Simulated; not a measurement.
# Pt2F12Ag2Zn, a composed functional: a self-consistent calculation at fixed positions

Program: an electronic-structure code (development build), plane waves with its own PAW datasets. The cell is a crystal's, with a point defect. It was generated, and needn't be a real material.

## Input

Lengths are in Å, energies in eV and positions fractional. Keys for the starting density, mixing and convergence are left out.

```yaml
crystal:
  lattice:
    - [5.093211, 2.991105, -4.562806]
    - [-2.659819, 4.574252, -0.067718]
    - [2.724238, 1.489611, 4.751126]
  atoms:
    - { symbol: Pt, position: [0.997665, 0.98094, 0.011771] }
    - { symbol: Pt, position: [0.516667, 0.495718, 0.502589] }
    - { symbol: F, position: [0.222275, 0.876279, 0.001068] }
    - { symbol: F, position: [0.776717, 0.424903, 0.506273] }
    - { symbol: F, position: [0.061796, 0.324215, 0.805047] }
    - { symbol: F, position: [0.559544, 0.801171, 0.315836] }
    - { symbol: F, position: [0.487387, 0.319505, 0.207689] }
    - { symbol: F, position: [0.964157, 0.847433, 0.704047] }
    - { symbol: F, position: [0.260948, 0.614594, 0.546948] }
    - { symbol: F, position: [0.76846, 0.138458, 0.000819] }
    - { symbol: F, position: [0.439966, 0.200115, 0.72842] }
    - { symbol: F, position: [0.925941, 0.718452, 0.166183] }
    - { symbol: F, position: [0.034574, 0.16895, 0.324345] }
    - { symbol: F, position: [0.557643, 0.676526, 0.827655] }
    - { symbol: Ag, position: [0.001498, 0.458754, 0.490925] }
    - { symbol: Ag, position: [0.474748, 0.01216, 0.993107] }
    - { symbol: Zn, position: [0.769381, 0.950126, 0.408972] }
kpoints:
  mp_grid: { grid: [3, 4, 3], shift: [0.5, 0.0, 0.0] }
magnetization:
  spin_polarized: false
scf:
  occupations: { method: fermi_dirac }
  lower_state_search: "off"
hamiltonian:
  pseudopotentials: { kind: paw }
  xc: { exchange: { rpbe: 0.8, pbe: 0.2 }, correlation: lda }
basis:
  ecutwfc: 420
```

## Result

- Free energy: -53719.6406 eV per cell, -3159.9789 eV per atom (its zero depends on the PAW datasets)
- Energy extrapolated to zero smearing: -53719.6269 eV per cell
- Valence electrons: 170
- k-points at the start of the run: 19
- Spin: not polarised

Electrons near each atom are the smooth valence density's integral over a sphere (radii in Å: Pt 1.40, F 0.96, Ag 1.40, Zn 1.40). The spheres may overlap, only waves up to 11 Å⁻¹ are summed, and the values aren't ionic charges.

| Atom | Electrons |
|---|---|
| Pt 1 | 18.27 |
| Pt 2 | 17.27 |
| F 3 | 6.92 |
| F 4 | 6.98 |
| F 5 | 6.73 |
| F 6 | 6.81 |
| F 7 | 6.82 |
| F 8 | 6.79 |
| F 9 | 6.72 |
| F 10 | 6.79 |
| F 11 | 6.78 |
| F 12 | 6.87 |
| F 13 | 6.86 |
| F 14 | 6.73 |
| Ag 15 | 19.39 |
| Ag 16 | 18.64 |
| Zn 17 | 11.25 |

Long-wave Fourier components of the smooth valence density, as its integral over the cell times exp(-iG·r), in electrons:

| h k l | d, Å | Re | Im |
|---|---|---|---|
| 1 0 0 | 7.440 | 3.97 | 12.0 |
| 0 0 1 | 5.656 | -6.34 | -3.52 |
| 0 1 0 | 5.290 | 9.15 | 0.09 |
| 1 0 -1 | 4.684 | -15.0 | -8.52 |
| 1 0 1 | 4.341 | 6.92 | -12.4 |
| 1 1 0 | 4.330 | 2.23 | 3.72 |
| 1 -1 0 | 4.292 | 4.44 | 4.92 |
| 0 1 -1 | 3.911 | 55.8 | 9.05 |
| 0 1 1 | 3.818 | 59.3 | -4.57 |
| 2 0 0 | 3.720 | 58.4 | 3.92 |
| 1 1 -1 | 3.553 | -0.22 | 1.39 |
| 1 -1 -1 | 3.462 | -6.92 | -12.6 |
| 1 -1 1 | 3.378 | -0.18 | -19.5 |
| 1 1 1 | 3.334 | 5.92 | 0.14 |

This state isn't known to be the ground state.
